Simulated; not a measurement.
# Mg2C2O6, revPBE: a self-consistent calculation at fixed positions

Program: an electronic-structure code (development build), plane waves with its own PAW datasets. The cell is strained, with displaced atoms. It was generated, and needn't be a real material.

## Input

Lengths are in Å, energies in eV and positions fractional. Keys for the starting density, mixing and convergence are left out.

```yaml
crystal:
  lattice:
    - [4.638871, 0.034228, 0.022046]
    - [-2.289793, 4.04955, 0.009959]
    - [-2.285755, 1.364593, 4.908829]
  atoms:
    - { symbol: Mg, position: [0.995587, 0.005409, 0.993813] }
    - { symbol: Mg, position: [0.502107, 0.505813, 0.493288] }
    - { symbol: C, position: [0.250199, 0.751386, 0.746588] }
    - { symbol: C, position: [0.748765, 0.25102, 0.251077] }
    - { symbol: O, position: [0.533484, 0.742187, 0.75039] }
    - { symbol: O, position: [0.259016, 0.033248, 0.752311] }
    - { symbol: O, position: [0.964273, 0.466123, 0.751211] }
    - { symbol: O, position: [0.462952, 0.248159, 0.24041] }
    - { symbol: O, position: [0.751843, 0.969003, 0.250266] }
    - { symbol: O, position: [0.023885, 0.521996, 0.250013] }
kpoints:
  mp_grid: { grid: [5, 5, 4], shift: [0.0, 0.0, 0.0] }
magnetization:
  spin_polarized: false
scf:
  occupations: { method: fermi_dirac, width: 0.0168 }
  lower_state_search: "off"
hamiltonian:
  pseudopotentials: { kind: paw }
  xc: revpbe
basis:
  ecutwfc: 420
```

## Result

- Free energy: -7772.7442 eV per cell, -777.2744 eV per atom (its zero depends on the PAW datasets)
- Energy extrapolated to zero smearing: -7772.7442 eV per cell
- Valence electrons: 64
- k-points at the start of the run: 51
- Spin: not polarised

Electrons near each atom are the smooth valence density's integral over a sphere (radii in Å: Mg 1.40, C 1.06, O 0.95). The spheres may overlap, only waves up to 11 Å⁻¹ are summed, and the values aren't ionic charges.

| Atom | Electrons |
|---|---|
| Mg 1 | 9.54 |
| Mg 2 | 9.53 |
| C 3 | 5.52 |
| C 4 | 5.79 |
| O 5 | 5.96 |
| O 6 | 5.99 |
| O 7 | 5.95 |
| O 8 | 6.01 |
| O 9 | 5.99 |
| O 10 | 6.02 |

Long-wave Fourier components of the smooth valence density, as its integral over the cell times exp(-iG·r), in electrons:

| h k l | d, Å | Re | Im |
|---|---|---|---|
| 0 0 1 | 4.912 | 0.37 | -0.03 |
| 1 0 0 | 3.923 | -0.19 | 0.61 |
| 0 1 0 | 3.909 | -0.23 | -0.43 |
| 1 -1 -1 | 3.861 | -0.14 | 0.04 |
| 0 1 1 | 3.576 | 4.37 | -0.51 |
| 1 0 -1 | 3.532 | 4.37 | -0.19 |
| 1 -1 0 | 3.523 | 4.75 | 0.52 |
| 1 0 1 | 2.745 | 21.9 | 0.20 |
| 0 1 -1 | 2.716 | 22.3 | -1.13 |
| 1 -1 -2 | 2.707 | 22.3 | -0.34 |
| 0 0 2 | 2.456 | -13.4 | 0.74 |
| 0 1 2 | 2.398 | -0.18 | 0.35 |
| 1 -1 1 | 2.377 | 0.23 | -0.10 |
| 1 0 -2 | 2.369 | 0.23 | -0.39 |

This state isn't known to be the ground state.
